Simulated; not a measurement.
# Yb2Ni2Al4, PBE: a self-consistent calculation at fixed positions

Program: an electronic-structure code (development build), plane waves with its own PAW datasets. The cell is strained, with displaced atoms. It was generated, and needn't be a real material.

## Input

Lengths are in Å, energies in eV and positions fractional. Keys for the starting density, mixing and convergence are left out.

```yaml
crystal:
  lattice:
    - [4.112772, 0.026016, -0.040144]
    - [2.024547, -4.967617, -0.026315]
    - [0.067804, -0.008617, -6.99161]
  atoms:
    - { symbol: Yb, position: [0.463523, 0.115445, 0.772919] }
    - { symbol: Yb, position: [0.602192, 0.890489, 0.180863] }
    - { symbol: Ni, position: [0.715972, 0.563701, 0.748249] }
    - { symbol: Ni, position: [0.340572, 0.496057, 0.248107] }
    - { symbol: Al, position: [0.129128, 0.722706, 0.92947] }
    - { symbol: Al, position: [0.880343, 0.300562, 0.430022] }
    - { symbol: Al, position: [0.924442, 0.290931, 0.072346] }
    - { symbol: Al, position: [0.160006, 0.759713, 0.557779] }
kpoints:
  mp_grid: { grid: [5, 4, 3], shift: [0.0, 0.5, 0.0] }
magnetization:
  spin_polarized: true
scf:
  occupations: { method: gaussian, width: 0.0146 }
hamiltonian:
  pseudopotentials: { kind: paw }
  xc: pbe
basis:
  ecutwfc: 420
```

## Result

- Free energy: -41422.0809 eV per cell, -5177.7601 eV per atom (its zero depends on the PAW datasets)
- Energy extrapolated to zero smearing: -41422.0806 eV per cell
- Valence electrons: 96
- k-points at the start of the run: 30
- Spin: collinear, with every site's spin moment under 0.01 μB

Electrons near each atom are the smooth valence density's integral over a sphere (radii in Å: Yb 1.40, Ni 1.38, Al 1.40). The spheres may overlap, only waves up to 11 Å⁻¹ are summed, and the values aren't ionic charges.

| Atom | Electrons |
|---|---|
| Yb 1 | 22.17 |
| Yb 2 | 22.21 |
| Ni 3 | 17.72 |
| Ni 4 | 17.75 |
| Al 5 | 2.37 |
| Al 6 | 2.13 |
| Al 7 | 2.27 |
| Al 8 | 2.11 |

Long-wave Fourier components of the smooth valence density, as its integral over the cell times exp(-iG·r), in electrons:

| h k l | d, Å | Re | Im |
|---|---|---|---|
| 0 0 1 | 6.991 | 12.4 | 1.63 |
| 0 1 0 | 4.980 | -1.12 | 5.47 |
| 0 1 1 | 4.061 | 23.2 | 5.40 |
| 0 1 -1 | 4.051 | -7.05 | 0.95 |
| 1 0 0 | 3.818 | -41.1 | 8.47 |
| 1 1 0 | 3.784 | -27.5 | 5.38 |
| 0 0 2 | 3.495 | -55.5 | -9.18 |
| 1 0 1 | 3.375 | -20.0 | 3.86 |
| 1 1 1 | 3.354 | 6.57 | -7.93 |
| 1 0 -1 | 3.327 | 3.72 | 3.09 |
| 1 1 -1 | 3.302 | -26.1 | 10.5 |
| 0 1 2 | 2.865 | 16.8 | -6.71 |
| 0 1 -2 | 2.857 | -4.80 | 4.35 |
| 1 0 2 | 2.600 | 39.3 | 0.92 |

This state isn't known to be the ground state.
